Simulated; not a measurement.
# GeCs2As6, PBE: a self-consistent calculation at fixed positions

Program: an electronic-structure code (development build), plane waves with its own PAW datasets. The cell is a known structure type with other elements put in, then strained and with its atoms displaced. It was generated, and needn't be a real material.

## Input

Lengths are in Å, energies in eV and positions fractional. Keys for the starting density, mixing and convergence are left out.

```yaml
crystal:
  lattice:
    - [-0.118432, 4.999779, 4.924089]
    - [4.985778, -0.043496, 4.849153]
    - [5.018074, 4.95714, -0.075793]
  atoms:
    - { symbol: Ge, position: [0.009641, 0.017277, 0.991525] }
    - { symbol: Cs, position: [0.232338, 0.25827, 0.264573] }
    - { symbol: Cs, position: [0.759459, 0.745001, 0.762344] }
    - { symbol: As, position: [0.841322, 0.164166, 0.198647] }
    - { symbol: As, position: [0.200544, 0.796695, 0.224559] }
    - { symbol: As, position: [0.22432, 0.790817, 0.773196] }
    - { symbol: As, position: [0.79616, 0.201112, 0.782162] }
    - { symbol: As, position: [0.173577, 0.220303, 0.806838] }
    - { symbol: As, position: [0.769264, 0.818162, 0.198098] }
kpoints:
  mp_grid: { grid: [3, 3, 3], shift: [0.5, 0.5, 0.0] }
magnetization:
  spin_polarized: false
scf:
  occupations: { method: fermi_dirac }
  lower_state_search: "off"
hamiltonian:
  pseudopotentials: { kind: paw }
  xc: pbe
basis:
  ecutwfc: 420
```

## Result

- Free energy: -44756.4292 eV per cell, -4972.9366 eV per atom (its zero depends on the PAW datasets)
- Energy extrapolated to zero smearing: -44756.2969 eV per cell
- Valence electrons: 122
- k-points at the start of the run: 14
- Spin: not polarised

Electrons near each atom are the smooth valence density's integral over a sphere (radii in Å: Ge 1.40, Cs 1.40, As 1.40). The spheres may overlap, only waves up to 11 Å⁻¹ are summed, and the values aren't ionic charges.

| Atom | Electrons |
|---|---|
| Ge 1 | 16.57 |
| Cs 2 | 6.73 |
| Cs 3 | 6.73 |
| As 4 | 14.93 |
| As 5 | 14.19 |
| As 6 | 13.95 |
| As 7 | 14.18 |
| As 8 | 14.84 |
| As 9 | 14.08 |

Long-wave Fourier components of the smooth valence density, as its integral over the cell times exp(-iG·r), in electrons:

| h k l | d, Å | Re | Im |
|---|---|---|---|
| 1 0 0 | 5.857 | 38.4 | -1.27 |
| 0 0 1 | 5.792 | 32.0 | 1.04 |
| 0 1 0 | 5.741 | 37.7 | -0.77 |
| 1 1 1 | 5.676 | 30.3 | -0.92 |
| 0 1 1 | 5.059 | 30.8 | -8.12 |
| 1 0 1 | 5.000 | 27.8 | 2.02 |
| 1 1 0 | 4.923 | 30.0 | -4.59 |
| 1 -1 0 | 3.587 | 6.31 | 12.8 |
| 1 0 -1 | 3.583 | 5.56 | 2.25 |
| 1 1 2 | 3.526 | 0.39 | -2.90 |
| 0 1 -1 | 3.509 | 2.86 | 1.35 |
| 2 1 1 | 3.507 | 2.00 | -10.4 |
| 1 2 1 | 3.476 | 4.26 | -4.32 |
| 1 -1 -1 | 3.080 | 8.10 | 9.30 |

This state isn't known to be the ground state.
